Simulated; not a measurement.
# Li4Zn2Sn2S8, r2SCAN: a self-consistent calculation at fixed positions

Program: an electronic-structure code (development build), plane waves with its own PAW datasets. The cell is a slab in vacuum. It was generated, and needn't be a real material.

## Input

Lengths are in Å, energies in eV and positions fractional. Keys for the starting density, mixing and convergence are left out.

```yaml
crystal:
  lattice:
    - [6.361109, 0.0, 0.0]
    - [-0.00322, -6.64391, 0.0]
    - [0.0, 0.0, 23.00103485]
  atoms:
    - { symbol: Li, position: [0.384682, 0.840768, 0.37129251] }
    - { symbol: Li, position: [0.855465, 0.156498, 0.54390137] }
    - { symbol: Li, position: [0.371052, 0.324059, 0.62338885] }
    - { symbol: Li, position: [0.859157, 0.661537, 0.45497867] }
    - { symbol: Zn, position: [0.357282, 0.307445, 0.45803822] }
    - { symbol: Zn, position: [0.871598, 0.671875, 0.63045141] }
    - { symbol: Sn, position: [0.867569, 0.174313, 0.37003161] }
    - { symbol: Sn, position: [0.36386, 0.837324, 0.54190158] }
    - { symbol: S, position: [0.492092, 0.167538, 0.37327314] }
    - { symbol: S, position: [0.981574, 0.817019, 0.54490024] }
    - { symbol: S, position: [0.48629, 0.656886, 0.45692578] }
    - { symbol: S, position: [0.978306, 0.33118, 0.62987467] }
    - { symbol: S, position: [0.481512, 0.147605, 0.53893302] }
    - { symbol: S, position: [0.998878, 0.843615, 0.36954859] }
    - { symbol: S, position: [0.991976, 0.334217, 0.45487194] }
    - { symbol: S, position: [0.495264, 0.683274, 0.63030842] }
kpoints:
  mp_grid: { grid: [3, 3, 1], shift: [0.5, 0.5, 0.0] }
magnetization:
  spin_polarized: false
scf:
  occupations: { method: fermi_dirac, width: 0.0746 }
  lower_state_search: "off"
hamiltonian:
  pseudopotentials: { kind: paw }
  xc: r2scan
efield:
  axis: 3
  dipole_correction: true
  amplitude: -0.194
basis:
  ecutwfc: 500
```

## Result

- Free energy: -26807.4216 eV per cell, -1675.4639 eV per atom (its zero depends on the PAW datasets)
- Energy extrapolated to zero smearing: -26807.3817 eV per cell
- Valence electrons: 112
- k-points at the start of the run: 5
- Spin: not polarised

Electrons near each atom are the smooth valence density's integral over a sphere (radii in Å: Li 1.40, Zn 1.40, Sn 1.40, S 1.32). The spheres may overlap, only waves up to 11 Å⁻¹ are summed, and the values aren't ionic charges.

| Atom | Electrons |
|---|---|
| Li 1 | 2.79 |
| Li 2 | 2.87 |
| Li 3 | 2.63 |
| Li 4 | 2.92 |
| Zn 5 | 11.40 |
| Zn 6 | 11.16 |
| Sn 7 | 12.30 |
| Sn 8 | 12.47 |
| S 9 | 5.38 |
| S 10 | 5.41 |
| S 11 | 5.40 |
| S 12 | 5.21 |
| S 13 | 5.60 |
| S 14 | 5.30 |
| S 15 | 5.40 |
| S 16 | 5.32 |

Long-wave Fourier components of the smooth valence density, as its integral over the cell times exp(-iG·r), in electrons:

| h k l | d, Å | Re | Im |
|---|---|---|---|
| 0 0 1 | 23.001 | -91.4 | -0.93 |
| 0 0 2 | 11.501 | 42.9 | 1.07 |
| 0 0 3 | 7.667 | 3.49 | -0.39 |
| 0 1 0 | 6.644 | 3.66 | -0.67 |
| 0 1 1 | 6.383 | -19.3 | -10.2 |
| 0 1 -1 | 6.383 | 13.1 | 11.1 |
| 1 0 0 | 6.361 | 0.60 | -0.23 |
| 1 0 1 | 6.131 | 3.31 | 3.57 |
| 1 0 -1 | 6.131 | 2.72 | 4.51 |
| 0 1 2 | 5.753 | 26.0 | 10.8 |
| 0 1 -2 | 5.753 | -22.2 | -10.9 |
| 0 0 4 | 5.750 | -24.1 | -0.43 |
| 1 0 2 | 5.566 | -11.4 | -11.9 |
| 1 0 -2 | 5.566 | -10.6 | -13.0 |

This state isn't known to be the ground state.
